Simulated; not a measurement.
# NdAg2In, r2SCAN: a self-consistent calculation at fixed positions

Program: an electronic-structure code (development build), plane waves with its own PAW datasets. The cell is strained, with displaced atoms. It was generated, and needn't be a real material.

## Input

Lengths are in Å, energies in eV and positions fractional. Keys for the starting density, mixing and convergence are left out.

```yaml
crystal:
  lattice:
    - [-0.019547, 3.483669, 3.603981]
    - [3.629716, -0.026828, 3.611261]
    - [3.59307, 3.454304, 0.009818]
  atoms:
    - { symbol: Nd, position: [0.496058, 0.567699, 0.465098] }
    - { symbol: Ag, position: [0.266991, 0.269684, 0.206393] }
    - { symbol: Ag, position: [0.761538, 0.759289, 0.726055] }
    - { symbol: In, position: [0.006801, 0.035359, 0.961468] }
kpoints:
  mp_grid: { grid: [4, 4, 5], shift: [0.0, 0.0, 0.5] }
magnetization:
  spin_polarized: false
scf:
  occupations: { method: fermi_dirac }
  lower_state_search: standard
hamiltonian:
  pseudopotentials: { kind: paw }
  xc: r2scan
basis:
  ecutwfc: 500
```

## Result

- Free energy: -28163.3633 eV per cell, -7040.8408 eV per atom (its zero depends on the PAW datasets)
- Energy extrapolated to zero smearing: -28163.1600 eV per cell
- Valence electrons: 65
- k-points at the start of the run: 42
- Spin: not polarised

Electrons near each atom are the smooth valence density's integral over a sphere (radii in Å: Nd 1.40, Ag 1.40, In 1.40). The spheres may overlap, only waves up to 11 Å⁻¹ are summed, and the values aren't ionic charges.

| Atom | Electrons |
|---|---|
| Nd 1 | 11.53 |
| Ag 2 | 18.11 |
| Ag 3 | 18.12 |
| In 4 | 11.44 |

Long-wave Fourier components of the smooth valence density, as its integral over the cell times exp(-iG·r), in electrons:

| h k l | d, Å | Re | Im |
|---|---|---|---|
| 0 1 0 | 4.146 | 0.14 | 1.72 |
| 1 0 0 | 4.136 | 0.03 | -0.59 |
| 1 1 1 | 4.104 | 0.36 | 1.40 |
| 0 0 1 | 4.090 | 2.34 | 0.73 |
| 0 1 1 | 3.621 | -11.6 | -4.94 |
| 1 1 0 | 3.603 | -12.1 | -0.32 |
| 1 0 1 | 3.482 | -11.8 | 0.15 |
| 1 2 1 | 2.560 | 32.6 | -5.81 |
| 1 0 -1 | 2.548 | 32.2 | -9.33 |
| 1 -1 0 | 2.530 | 32.7 | 3.36 |
| 2 1 1 | 2.505 | 32.9 | -2.45 |
| 0 1 -1 | 2.503 | 30.2 | -12.2 |
| 1 1 2 | 2.490 | 31.9 | 6.74 |
| 0 2 1 | 2.187 | 2.12 | 1.27 |

This state isn't known to be the ground state.
